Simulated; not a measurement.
# Te2V4Se4, PBE: a self-consistent calculation at fixed positions

Program: an electronic-structure code (development build), plane waves with its own PAW datasets. The cell is a known structure type with other elements put in, at an estimated volume. It was generated, and needn't be a real material.

## Input

Lengths are in Å, energies in eV and positions fractional. Keys for the starting density, mixing and convergence are left out.

```yaml
crystal:
  lattice:
    - [0.0, 7.155302, 0.0]
    - [7.155302, 0.0, 0.0]
    - [3.577651, 3.577651, -5.281975]
  atoms:
    - { symbol: Te, position: [0.021, 0.021, 0.958] }
    - { symbol: Te, position: [0.771, 0.271, 0.458] }
    - { symbol: V, position: [0.61, 0.41, 0.18], spin: 2.0 }
    - { symbol: V, position: [0.16, 0.46, 0.68], spin: 2.0 }
    - { symbol: V, position: [0.21, 0.41, 0.18], spin: 2.0 }
    - { symbol: V, position: [0.16, 0.86, 0.68], spin: 2.0 }
    - { symbol: Se, position: [0.95, 0.67, 0.66] }
    - { symbol: Se, position: [0.42, 0.64, 0.16] }
    - { symbol: Se, position: [0.39, 0.67, 0.66] }
    - { symbol: Se, position: [0.42, 0.2, 0.16] }
kpoints:
  mp_grid: { grid: [3, 3, 4], shift: [0.0, 0.0, 0.0] }
magnetization:
  spin_polarized: true
scf:
  occupations: { method: fermi_dirac }
hamiltonian:
  pseudopotentials: { kind: paw }
  xc: pbe
basis:
  ecutwfc: 420
```

## Result

- Free energy: -47484.2687 eV per cell, -4748.4269 eV per atom (its zero depends on the PAW datasets)
- Energy extrapolated to zero smearing: -47484.1746 eV per cell
- Valence electrons: 148
- k-points at the start of the run: 14
- Spin: collinear
- Total spin moment of the cell: about 7.8 μB

Electrons near each atom are the smooth valence density's integral over a sphere (radii in Å: Te 1.40, V 1.40, Se 1.40). The spheres may overlap, only waves up to 11 Å⁻¹ are summed, and the values aren't ionic charges. The spin moments are the program's own, from other spheres that don't overlap.

| Atom | Electrons | Spin moment, μB |
|---|---|---|
| Te 1 | 14.17 | -0.07 |
| Te 2 | 14.17 | -0.07 |
| V 3 | 12.67 | 1.47 |
| V 4 | 12.67 | 1.47 |
| V 5 | 12.67 | 1.47 |
| V 6 | 12.67 | 1.47 |
| Se 7 | 15.51 | -0.04 |
| Se 8 | 15.51 | -0.04 |
| Se 9 | 15.51 | -0.04 |
| Se 10 | 15.51 | -0.04 |

Long-wave Fourier components of the smooth valence density, as its integral over the cell times exp(-iG·r), in electrons:

| h k l | d, Å | Re | Im |
|---|---|---|---|
| 0 1 0 | 5.924 | -29.5 | 0.87 |
| 0 1 1 | 5.924 | -29.5 | -0.87 |
| 1 0 0 | 5.924 | -0.87 | -29.5 |
| 1 0 1 | 5.924 | -0.87 | 29.5 |
| 1 1 0 | 3.654 | 31.1 | 12.7 |
| 1 1 2 | 3.654 | 31.1 | -12.7 |
| 1 -1 1 | 3.654 | 31.1 | -12.7 |
| 1 -1 -1 | 3.654 | 31.1 | 12.7 |
| 0 2 1 | 3.578 | 27.0 | 0.00 |
| 2 0 1 | 3.578 | 27.0 | 0.00 |
| 0 1 2 | 3.159 | 42.7 | 17.0 |
| 0 1 -1 | 3.159 | 42.7 | -17.0 |
| 1 0 2 | 3.159 | -17.0 | 42.7 |
| 1 0 -1 | 3.159 | -17.0 | -42.7 |

This state isn't known to be the ground state.
